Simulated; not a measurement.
# Cl8Eu4Zn2, revPBE +U: a self-consistent calculation at fixed positions

Program: an electronic-structure code (development build), plane waves with its own PAW datasets. The cell is a known structure type with other elements put in, at an estimated volume. It was generated, and needn't be a real material.

## Input

Lengths are in Å, energies in eV and positions fractional. Keys for the starting density, mixing and convergence are left out.

```yaml
crystal:
  lattice:
    - [0.0, 5.639752, 5.639752]
    - [5.639752, 0.0, 5.639752]
    - [5.639752, 5.639752, 0.0]
  atoms:
    - { symbol: Cl, position: [0.25286, 0.25286, 0.25286] }
    - { symbol: Cl, position: [0.25858, 0.74714, 0.74714] }
    - { symbol: Cl, position: [0.25286, 0.25286, 0.74142] }
    - { symbol: Cl, position: [0.74714, 0.25858, 0.74714] }
    - { symbol: Cl, position: [0.74142, 0.25286, 0.25286] }
    - { symbol: Cl, position: [0.74714, 0.74714, 0.74714] }
    - { symbol: Cl, position: [0.25286, 0.74142, 0.25286] }
    - { symbol: Cl, position: [0.74714, 0.74714, 0.25858] }
    - { symbol: Eu, position: [0.5, 0.5, 0.5] }
    - { symbol: Eu, position: [0.0, 0.5, 0.5] }
    - { symbol: Eu, position: [0.5, 0.5, 0.0] }
    - { symbol: Eu, position: [0.5, 0.0, 0.5] }
    - { symbol: Zn, position: [0.125, 0.125, 0.125] }
    - { symbol: Zn, position: [0.875, 0.875, 0.875] }
kpoints:
  mp_grid: { grid: [3, 3, 3], shift: [0.0, 0.0, 0.0] }
magnetization:
  spin_polarized: false
scf:
  occupations: { method: fermi_dirac, width: 0.0422 }
hamiltonian:
  pseudopotentials: { kind: paw }
  xc: revpbe
  hubbard:
    projectors: all-electron-ortho-atomic
    sites: [{ species: Eu, l: f, u: 3.7, j: 0.8 }]
basis:
  ecutwfc: 420
```

## Result

- Free energy: -50391.6433 eV per cell, -3599.4031 eV per atom (its zero depends on the PAW datasets)
- Energy extrapolated to zero smearing: -50391.5582 eV per cell
- Valence electrons: 148
- k-points at the start of the run: 14 (the crystal's symmetry wasn't imposed)
- Spin: not polarised

Electrons near each atom are the smooth valence density's integral over a sphere (radii in Å: Cl 1.28, Eu 1.40, Zn 1.40). The spheres may overlap, only waves up to 11 Å⁻¹ are summed, and the values aren't ionic charges.

| Atom | Electrons |
|---|---|
| Cl 1 | 6.32 |
| Cl 2 | 6.32 |
| Cl 3 | 6.32 |
| Cl 4 | 6.32 |
| Cl 5 | 6.32 |
| Cl 6 | 6.32 |
| Cl 7 | 6.32 |
| Cl 8 | 6.32 |
| Eu 9 | 14.86 |
| Eu 10 | 14.86 |
| Eu 11 | 14.86 |
| Eu 12 | 14.86 |
| Zn 13 | 11.20 |
| Zn 14 | 11.20 |

Eigenvalues of the Hubbard occupation matrices (for one spin):

- Eu 9 4f: 0.00 0.01 0.01 0.42 0.99 0.99 1.00
- Eu 10 4f: 0.00 0.01 0.01 0.42 0.99 0.99 1.00
- Eu 11 4f: 0.00 0.01 0.01 0.42 0.99 0.99 1.00
- Eu 12 4f: 0.00 0.01 0.01 0.42 0.99 0.99 1.00

Long-wave Fourier components of the smooth valence density, as its integral over the cell times exp(-iG·r), in electrons:

| h k l | d, Å | Re | Im |
|---|---|---|---|
| 0 0 1 | 6.512 | -15.1 | 0.00 |
| 0 1 0 | 6.512 | -15.1 | 0.00 |
| 1 0 0 | 6.512 | -15.1 | 0.00 |
| 1 1 1 | 6.512 | 15.1 | 0.00 |
| 0 1 -1 | 3.988 | 19.7 | 0.00 |
| 1 0 -1 | 3.988 | 19.7 | 0.00 |
| 1 1 2 | 3.988 | -19.7 | 0.00 |
| 1 2 1 | 3.988 | -19.7 | 0.00 |
| 1 -1 0 | 3.988 | 19.7 | 0.00 |
| 2 1 1 | 3.988 | -19.7 | 0.00 |
| 0 1 2 | 3.401 | -33.8 | 0.00 |
| 0 2 1 | 3.401 | -33.8 | 0.00 |
| 1 0 2 | 3.401 | -33.8 | 0.00 |
| 1 2 2 | 3.401 | -33.8 | 0.00 |

This state isn't known to be the ground state.
